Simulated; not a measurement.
# Ti2Ga2Co4, PBE: a self-consistent calculation at fixed positions

Program: an electronic-structure code (development build), plane waves with its own PAW datasets. The cell is a slab in vacuum. It was generated, and needn't be a real material.

## Input

Lengths are in Å, energies in eV and positions fractional. Keys for the starting density, mixing and convergence are left out.

```yaml
crystal:
  lattice:
    - [4.204171, 0.0, 0.0]
    - [2.136023, 3.65143, 0.0]
    - [0.0, 0.0, 18.753834]
  atoms:
    - { symbol: Ti, position: [0.748262, 0.671499, 0.122924] }
    - { symbol: Ti, position: [0.01361, 0.063972, 0.303983] }
    - { symbol: Ga, position: [0.020291, 0.054151, 0.021088] }
    - { symbol: Ga, position: [0.379566, 0.369275, 0.20159] }
    - { symbol: Co, position: [0.369131, 0.381048, 0.066979] }
    - { symbol: Co, position: [0.72216, 0.708203, 0.257115] }
    - { symbol: Co, position: [0.076858, 0.998553, 0.162026] }
    - { symbol: Co, position: [0.381535, 0.356439, 0.346423] }
kpoints:
  mp_grid: { grid: [5, 5, 1], shift: [0.5, 0.5, 0.0] }
magnetization:
  spin_polarized: false
scf:
  occupations: { method: fermi_dirac, width: 0.0313 }
  lower_state_search: "off"
hamiltonian:
  pseudopotentials: { kind: paw }
  xc: pbe
basis:
  ecutwfc: 420
```

## Result

- Free energy: -33068.1803 eV per cell, -4133.5225 eV per atom (its zero depends on the PAW datasets)
- Energy extrapolated to zero smearing: -33068.1655 eV per cell
- Valence electrons: 118
- k-points at the start of the run: 13
- Spin: not polarised

Electrons near each atom are the smooth valence density's integral over a sphere (radii in Å: Ti 1.40, Ga 1.40, Co 1.39). The spheres may overlap, only waves up to 11 Å⁻¹ are summed, and the values aren't ionic charges.

| Atom | Electrons |
|---|---|
| Ti 1 | 11.07 |
| Ti 2 | 10.93 |
| Ga 3 | 11.91 |
| Ga 4 | 12.40 |
| Co 5 | 16.67 |
| Co 6 | 16.70 |
| Co 7 | 16.86 |
| Co 8 | 16.37 |

Long-wave Fourier components of the smooth valence density, as its integral over the cell times exp(-iG·r), in electrons:

| h k l | d, Å | Re | Im |
|---|---|---|---|
| 0 0 1 | 18.754 | 35.0 | -85.2 |
| 0 0 2 | 9.377 | -25.3 | -24.6 |
| 0 0 3 | 6.251 | 9.76 | -4.08 |
| 0 0 4 | 4.689 | -1.28 | -20.4 |
| 0 0 5 | 3.751 | -3.50 | 1.17 |
| 1 1 0 | 3.658 | 7.53 | 12.9 |
| 0 1 0 | 3.651 | -2.20 | -13.2 |
| 1 0 0 | 3.629 | 1.08 | -12.6 |
| 1 1 1 | 3.591 | 16.8 | -1.24 |
| 1 1 -1 | 3.591 | 0.56 | -1.17 |
| 0 1 1 | 3.584 | 0.21 | 1.63 |
| 0 1 -1 | 3.584 | 9.41 | -5.88 |
| 1 0 1 | 3.563 | 3.24 | -3.02 |
| 1 0 -1 | 3.563 | 13.6 | -7.07 |

This state isn't known to be the ground state.
